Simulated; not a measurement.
# OH2, a composed functional: a self-consistent calculation at fixed positions

Program: an electronic-structure code (development build), plane waves with its own PAW datasets. The system is an isolated atom, molecule or cluster in a periodic box.

## Input

Lengths are in Å, energies in eV and positions fractional. Keys for the starting density, mixing and convergence are left out.

```yaml
crystal:
  lattice:
    - [12.552175, 0.0, 0.0]
    - [0.0, 13.080354, 0.0]
    - [0.0, 0.0, 12.339296]
  atoms:
    - { symbol: O, position: [0.523271334, 0.525277115, 0.522569578] }
    - { symbol: H, position: [0.530666571, 0.450381941, 0.503819393] }
    - { symbol: H, position: [0.469333429, 0.549618059, 0.477430422] }
kpoints:
  mp_grid: { grid: [1, 1, 1], shift: [0.0, 0.0, 0.0] }
magnetization:
  spin_polarized: false
scf:
  occupations: { method: fermi_dirac, width: 0.0107 }
  lower_state_search: "off"
hamiltonian:
  pseudopotentials: { kind: paw }
  xc: { exchange: r2scan, correlation: pbe }
basis:
  ecutwfc: 500
```

## Result

- Free energy: -600.4802 eV per cell, -200.1601 eV per atom (its zero depends on the PAW datasets)
- Energy extrapolated to zero smearing: -600.4802 eV per cell
- Valence electrons: 8
- k-points at the start of the run: 1
- Spin: not polarised

Electrons near each atom are the smooth valence density's integral over a sphere (radii in Å: O 0.95, H 0.66). The spheres may overlap, only waves up to 11 Å⁻¹ are summed, and the values aren't ionic charges.

| Atom | Electrons |
|---|---|
| O 1 | 5.99 |
| H 2 | 0.95 |
| H 3 | 1.15 |

Long-wave Fourier components of the smooth valence density, as its integral over the cell times exp(-iG·r), in electrons:

| h k l | d, Å | Re | Im |
|---|---|---|---|
| 0 1 0 | 13.080 | -7.70 | 1.03 |
| 1 0 0 | 12.552 | -7.73 | 0.95 |
| 0 0 1 | 12.339 | -7.74 | 0.84 |
| 1 1 0 | 9.057 | 7.35 | -1.91 |
| 1 -1 0 | 9.057 | 7.53 | 0.08 |
| 0 1 1 | 8.976 | 7.34 | -1.81 |
| 0 1 -1 | 8.976 | 7.56 | -0.18 |
| 1 0 1 | 8.800 | 7.34 | -1.73 |
| 1 0 -1 | 8.800 | 7.61 | -0.10 |
| 1 1 1 | 7.301 | -6.88 | 2.61 |
| 1 1 -1 | 7.301 | -7.35 | 1.08 |
| 1 -1 1 | 7.301 | -7.27 | 0.74 |
| 1 -1 -1 | 7.301 | -7.31 | -0.88 |
| 0 2 0 | 6.540 | 6.88 | -1.91 |

This state isn't known to be the ground state.
